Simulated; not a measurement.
# Ti, PBE: a self-consistent calculation at fixed positions

Program: an electronic-structure code (development build), plane waves with its own PAW datasets. The cell is a known structure type with other elements put in, then strained and with its atoms displaced. It was generated, and needn't be a real material.

## Input

Lengths are in Å, energies in eV and positions fractional. Keys for the starting density, mixing and convergence are left out.

```yaml
crystal:
  lattice:
    - [-1.543681, 1.539805, 1.544307]
    - [1.553215, -1.54585, 1.559886]
    - [1.569422, 1.571591, -1.550352]
  atoms:
    - { symbol: Ti, position: [0.988701, 0.208481, 0.097312] }
kpoints:
  mp_grid: { grid: [8, 8, 8], shift: [0.5, 0.5, 0.0] }
magnetization:
  spin_polarized: false
scf:
  occupations: { method: fermi_dirac }
  lower_state_search: "off"
hamiltonian:
  pseudopotentials: { kind: paw }
  xc: pbe
basis:
  ecutwfc: 420
```

## Result

- Free energy: -2499.4777 eV per cell, -2499.4777 eV per atom (its zero depends on the PAW datasets)
- Energy extrapolated to zero smearing: -2499.4465 eV per cell
- Valence electrons: 12
- k-points at the start of the run: 256
- Spin: not polarised

Electrons near each atom are the smooth valence density's integral over a sphere (radii in Å: Ti 1.40). The spheres may overlap, only waves up to 11 Å⁻¹ are summed, and the values aren't ionic charges.

| Atom | Electrons |
|---|---|
| Ti 1 | 11.24 |

Long-wave Fourier components of the smooth valence density, as its integral over the cell times exp(-iG·r), in electrons:

| h k l | d, Å | Re | Im |
|---|---|---|---|
| 0 0 1 | 2.222 | 4.48 | -3.14 |
| 0 1 0 | 2.208 | 1.40 | -5.24 |
| 0 1 -1 | 2.202 | 4.14 | -3.48 |
| 1 0 -1 | 2.195 | 4.18 | 3.40 |
| 1 0 0 | 2.193 | 5.37 | 0.38 |
| 1 -1 0 | 2.186 | 1.01 | 5.27 |
| 1 -1 -1 | 1.561 | -1.35 | 3.02 |
| 1 -1 1 | 1.556 | 2.36 | 2.29 |
| 1 1 -1 | 1.552 | 2.65 | -1.92 |
| 0 1 1 | 1.282 | -0.69 | -1.90 |
| 1 0 -2 | 1.278 | 0.55 | 1.93 |
| 0 1 -2 | 1.278 | 1.99 | -0.17 |
| 1 0 1 | 1.277 | 1.71 | -1.03 |
| 1 1 0 | 1.273 | 0.64 | -1.87 |

This state isn't known to be the ground state.
